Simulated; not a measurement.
# Ag4In2La2, r2SCAN: a self-consistent calculation at fixed positions

Program: an electronic-structure code (development build), plane waves with its own PAW datasets. The cell is disordered. It was generated, and needn't be a real material.

## Input

Lengths are in Å, energies in eV and positions fractional. Keys for the starting density, mixing and convergence are left out.

```yaml
crystal:
  lattice:
    - [5.916715, 0.750946, 0.028571]
    - [-0.516108, 5.770682, -0.740978]
    - [-1.039948, -0.442171, 5.821774]
  atoms:
    - { symbol: Ag, position: [0.395986, 0.041698, 0.135198] }
    - { symbol: Ag, position: [0.614866, 0.511149, 0.278841] }
    - { symbol: Ag, position: [0.157436, 0.223751, 0.765261] }
    - { symbol: Ag, position: [0.709117, 0.056158, 0.742344] }
    - { symbol: In, position: [0.837183, 0.581155, 0.750271] }
    - { symbol: In, position: [0.056001, 0.437167, 0.185914] }
    - { symbol: La, position: [0.918817, 0.959521, 0.279582] }
    - { symbol: La, position: [0.318103, 0.691765, 0.661575] }
kpoints:
  mp_grid: { grid: [3, 3, 3], shift: [0.0, 0.0, 0.5] }
magnetization:
  spin_polarized: false
scf:
  occupations: { method: gaussian, width: 0.1434 }
  lower_state_search: "off"
hamiltonian:
  pseudopotentials: { kind: paw }
  xc: r2scan
basis:
  ecutwfc: 500
```

## Result

- Free energy: -54168.7666 eV per cell, -6771.0958 eV per atom (its zero depends on the PAW datasets)
- Energy extrapolated to zero smearing: -54168.7393 eV per cell
- Valence electrons: 124
- k-points at the start of the run: 14
- Spin: not polarised

Electrons near each atom are the smooth valence density's integral over a sphere (radii in Å: Ag 1.40, In 1.40, La 1.40). The spheres may overlap, only waves up to 11 Å⁻¹ are summed, and the values aren't ionic charges.

| Atom | Electrons |
|---|---|
| Ag 1 | 18.06 |
| Ag 2 | 18.04 |
| Ag 3 | 18.18 |
| Ag 4 | 18.03 |
| In 5 | 11.59 |
| In 6 | 11.63 |
| La 7 | 8.23 |
| La 8 | 8.25 |

Long-wave Fourier components of the smooth valence density, as the integral over the cell of the density times exp(-iG·r), in electrons:

| h k l | d, Å | Re | Im |
|---|---|---|---|
| 1 0 0 | 5.868 | -1.37 | 5.34 |
| 0 1 0 | 5.743 | 3.19 | -15.0 |
| 0 0 1 | 5.740 | 7.48 | 4.19 |
| 1 0 -1 | 4.518 | 1.43 | -22.9 |
| 0 1 -1 | 4.481 | 2.00 | -21.8 |
| 1 1 0 | 4.112 | -20.4 | -13.0 |
| 1 -1 0 | 4.097 | 2.26 | 0.16 |
| 1 1 -1 | 3.829 | -8.18 | 3.89 |
| 1 0 1 | 3.786 | -3.94 | 5.46 |
| 0 1 1 | 3.739 | 15.2 | 4.65 |
| 1 -1 1 | 3.344 | -28.4 | -7.17 |
| 1 -1 -1 | 3.326 | 13.6 | -3.74 |
| 1 1 1 | 3.005 | -26.0 | -10.6 |
| 2 0 0 | 2.934 | -9.06 | -10.1 |

This state isn't known to be the ground state.
